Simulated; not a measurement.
# O6La2H, RPBE: a self-consistent calculation at fixed positions

Program: an electronic-structure code (development build), plane waves with its own PAW datasets. The cell is a known structure type with other elements put in, at an estimated volume. It was generated, and needn't be a real material.

## Input

Lengths are in Å, energies in eV and positions fractional. Keys for the starting density, mixing and convergence are left out.

```yaml
crystal:
  lattice:
    - [0.0, 4.01334, 0.0]
    - [4.01334, 0.0, 0.0]
    - [2.00667, 2.00667, -7.847067]
  atoms:
    - { symbol: O, position: [0.31, 0.31, 0.88] }
    - { symbol: O, position: [0.69, 0.19, 0.12] }
    - { symbol: O, position: [0.81, 0.81, 0.88] }
    - { symbol: O, position: [0.19, 0.69, 0.12] }
    - { symbol: O, position: [0.75, 0.25, 0.5] }
    - { symbol: O, position: [0.25, 0.75, 0.5] }
    - { symbol: La, position: [0.174, 0.174, 0.652] }
    - { symbol: La, position: [0.826, 0.826, 0.348] }
    - { symbol: H, position: [0.5, 0.5, 0.0] }
kpoints:
  mp_grid: { grid: [5, 5, 3], shift: [0.5, 0.5, 0.0] }
magnetization:
  spin_polarized: false
scf:
  occupations: { method: fermi_dirac }
  lower_state_search: "off"
hamiltonian:
  pseudopotentials: { kind: paw }
  xc: rpbe
basis:
  ecutwfc: 420
```

## Result

- Free energy: -15944.5289 eV per cell, -1771.6143 eV per atom (its zero depends on the PAW datasets)
- Energy extrapolated to zero smearing: -15944.2890 eV per cell
- Valence electrons: 59
- k-points at the start of the run: 24
- Spin: not polarised

Electrons near each atom are the smooth valence density's integral over a sphere (radii in Å: O 0.95, La 1.40, H 0.66). The spheres may overlap, only waves up to 11 Å⁻¹ are summed, and the values aren't ionic charges.

| Atom | Electrons |
|---|---|
| O 1 | 5.32 |
| O 2 | 5.32 |
| O 3 | 5.32 |
| O 4 | 5.32 |
| O 5 | 5.73 |
| O 6 | 5.73 |
| La 7 | 8.48 |
| La 8 | 8.48 |
| H 9 | 0.39 |

Long-wave Fourier components of the smooth valence density, as its integral over the cell times exp(-iG·r), in electrons:

| h k l | d, Å | Re | Im |
|---|---|---|---|
| 0 0 1 | 7.847 | -4.50 | 0.00 |
| 0 0 2 | 3.924 | 8.48 | 0.00 |
| 0 1 0 | 3.888 | 4.77 | 0.00 |
| 0 1 1 | 3.888 | 4.77 | 0.00 |
| 1 0 0 | 3.888 | 4.77 | 0.00 |
| 1 0 1 | 3.888 | 4.77 | 0.00 |
| 0 1 2 | 3.184 | -9.46 | 0.00 |
| 0 1 -1 | 3.184 | -9.46 | 0.00 |
| 1 0 2 | 3.184 | -9.46 | 0.00 |
| 1 0 -1 | 3.184 | -9.46 | 0.00 |
| 1 1 1 | 2.838 | -0.87 | 0.00 |
| 1 -1 0 | 2.838 | -0.87 | 0.00 |
| 1 1 0 | 2.669 | 4.99 | 11.0 |
| 1 1 2 | 2.669 | 4.99 | -11.0 |

This state isn't known to be the ground state.
